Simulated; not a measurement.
# Rb2NaCrF6, a composed functional: a self-consistent calculation at fixed positions

Program: an electronic-structure code (development build), plane waves with its own PAW datasets. The cell is a slab in vacuum. It was generated, and needn't be a real material.

## Input

Lengths are in Å, energies in eV and positions fractional. Keys for the starting density, mixing and convergence are left out.

```yaml
crystal:
  lattice:
    - [6.044897, 0.0, 0.0]
    - [2.954375, 5.202326, 0.0]
    - [0.0, 0.0, 17.189308]
  atoms:
    - { symbol: Rb, position: [0.938704, 0.997246, 0.254841] }
    - { symbol: Rb, position: [0.611235, 0.628118, 0.114014] }
    - { symbol: Na, position: [0.288312, 0.292692, 0.171706] }
    - { symbol: Cr, position: [0.99955, 0.980612, 0.026929] }
    - { symbol: F, position: [0.143869, 0.134463, 0.099955] }
    - { symbol: F, position: [0.976648, 0.447156, 0.247054] }
    - { symbol: F, position: [0.491669, 0.433045, 0.25871] }
    - { symbol: F, position: [0.636925, 0.154332, 0.107622] }
    - { symbol: F, position: [0.479849, 0.97759, 0.273138] }
    - { symbol: F, position: [0.126548, 0.700653, 0.093605] }
kpoints:
  mp_grid: { grid: [4, 4, 1], shift: [0.0, 0.5, 0.0] }
magnetization:
  spin_polarized: false
scf:
  occupations: { method: fermi_dirac }
  lower_state_search: "off"
hamiltonian:
  pseudopotentials: { kind: paw }
  xc: { exchange: r2scan, correlation: pbesol }
basis:
  ecutwfc: 500
```

## Result

- Free energy: -16313.1589 eV per cell, -1631.3159 eV per atom (its zero depends on the PAW datasets)
- Energy extrapolated to zero smearing: -16313.0317 eV per cell
- Valence electrons: 83
- k-points at the start of the run: 8
- Spin: not polarised

Electrons near each atom are the smooth valence density's integral over a sphere (radii in Å: Rb 1.40, Na 1.40, Cr 1.40, F 0.96). The spheres may overlap, only waves up to 11 Å⁻¹ are summed, and the values aren't ionic charges.

| Atom | Electrons |
|---|---|
| Rb 1 | 7.47 |
| Rb 2 | 7.46 |
| Na 3 | 8.67 |
| Cr 4 | 13.12 |
| F 5 | 6.73 |
| F 6 | 6.62 |
| F 7 | 6.58 |
| F 8 | 6.69 |
| F 9 | 6.55 |
| F 10 | 6.73 |

Long-wave Fourier components of the smooth valence density, as the integral over the cell of the density times exp(-iG·r), in electrons:

| h k l | d, Å | Re | Im |
|---|---|---|---|
| 0 0 1 | 17.189 | 39.3 | -58.1 |
| 0 0 2 | 8.595 | -13.7 | -36.0 |
| 0 0 3 | 5.730 | -3.43 | -3.66 |
| 1 0 0 | 5.256 | 8.63 | -5.93 |
| 0 1 0 | 5.202 | 11.9 | -9.45 |
| 1 1 0 | 5.197 | 8.44 | 5.24 |
| 1 0 1 | 5.027 | 7.69 | -3.27 |
| 1 0 -1 | 5.027 | 16.0 | -5.71 |
| 0 1 1 | 4.979 | 0.93 | -3.37 |
| 0 1 -1 | 4.979 | 20.9 | -0.21 |
| 1 1 1 | 4.975 | 15.2 | 4.99 |
| 1 1 -1 | 4.975 | 8.18 | 0.85 |
| 1 0 2 | 4.484 | 7.11 | -3.67 |
| 1 0 -2 | 4.484 | 19.6 | 4.09 |

This state isn't known to be the ground state. Spin polarisation was switched off, and a magnetic state may lie much lower.
